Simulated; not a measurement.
# In2Sb4S7TeBr2, r2SCAN: a self-consistent calculation at fixed positions

Program: an electronic-structure code (development build), plane waves with its own PAW datasets. The cell is a crystal's, with a point defect. It was generated, and needn't be a real material.

## Input

Lengths are in Å, energies in eV and positions fractional. Keys for the starting density, mixing and convergence are left out.

```yaml
crystal:
  lattice:
    - [-0.048108, 3.85139, 0.04351]
    - [10.139169, -2.051203, -0.051943]
    - [-4.417718, 1.865988, -10.336028]
  atoms:
    - { symbol: In, position: [0.349661, 0.111785, 0.432491] }
    - { symbol: In, position: [0.661509, 0.894515, 0.568197] }
    - { symbol: Sb, position: [0.045035, 0.307423, 0.213599] }
    - { symbol: Sb, position: [0.957185, 0.689585, 0.781272] }
    - { symbol: Sb, position: [0.70102, 0.317673, 0.902575] }
    - { symbol: Sb, position: [0.300373, 0.690649, 0.099366] }
    - { symbol: S, position: [0.210062, 0.071943, 0.649132] }
    - { symbol: S, position: [0.789037, 0.925518, 0.350937] }
    - { symbol: S, position: [0.334506, 0.50972, 0.868145] }
    - { symbol: S, position: [0.683004, 0.493903, 0.13297] }
    - { symbol: Te, position: [0.088362, 0.180655, 0.977313] }
    - { symbol: S, position: [0.917192, 0.823821, 0.023703] }
    - { symbol: S, position: [0.446697, 0.134838, 0.209741] }
    - { symbol: S, position: [0.537766, 0.862979, 0.788433] }
    - { symbol: Br, position: [0.890721, 0.321724, 0.525653] }
    - { symbol: Br, position: [0.095131, 0.676075, 0.471694] }
kpoints:
  mp_grid: { grid: [5, 2, 2], shift: [0.5, 0.0, 0.0] }
magnetization:
  spin_polarized: false
scf:
  occupations: { method: fermi_dirac, width: 0.0287 }
  lower_state_search: "off"
hamiltonian:
  pseudopotentials: { kind: paw }
  xc: r2scan
basis:
  ecutwfc: 500
```

## Result

- Free energy: -56147.9347 eV per cell, -3509.2459 eV per atom (its zero depends on the PAW datasets)
- Energy extrapolated to zero smearing: -56147.9347 eV per cell
- Valence electrons: 158
- k-points at the start of the run: 12
- Spin: not polarised

Electrons near each atom are the smooth valence density's integral over a sphere (radii in Å: In 1.40, Sb 1.40, S 1.32, Te 1.40, Br 1.40). The spheres may overlap, only waves up to 11 Å⁻¹ are summed, and the values aren't ionic charges.

| Atom | Electrons |
|---|---|
| In 1 | 11.37 |
| In 2 | 11.39 |
| Sb 3 | 13.11 |
| Sb 4 | 12.90 |
| Sb 5 | 13.08 |
| Sb 6 | 12.86 |
| S 7 | 5.36 |
| S 8 | 5.33 |
| S 9 | 5.29 |
| S 10 | 5.29 |
| Te 11 | 14.43 |
| S 12 | 5.29 |
| S 13 | 5.31 |
| S 14 | 5.31 |
| Br 15 | 6.12 |
| Br 16 | 6.10 |

Long-wave Fourier components of the smooth valence density, as its integral over the cell times exp(-iG·r), in electrons:

| h k l | d, Å | Re | Im |
|---|---|---|---|
| 0 0 1 | 10.369 | 18.0 | 1.20 |
| 0 1 0 | 9.320 | 7.06 | -8.59 |
| 0 1 -1 | 8.845 | -8.50 | -8.54 |
| 0 1 1 | 5.888 | -37.6 | -7.67 |
| 0 1 -2 | 5.534 | -3.91 | -8.48 |
| 0 0 2 | 5.184 | 14.8 | 1.60 |
| 0 2 -1 | 5.045 | -19.2 | -5.57 |
| 0 2 0 | 4.660 | -32.8 | -5.88 |
| 0 2 -2 | 4.423 | -5.86 | -4.30 |
| 0 1 2 | 3.929 | 24.8 | -7.28 |
| 1 -1 1 | 3.770 | 15.3 | 5.11 |
| 1 0 0 | 3.753 | 14.3 | -3.69 |
| 0 1 -3 | 3.750 | -16.5 | -6.93 |
| 0 2 1 | 3.742 | -23.7 | -4.45 |

This state isn't known to be the ground state.
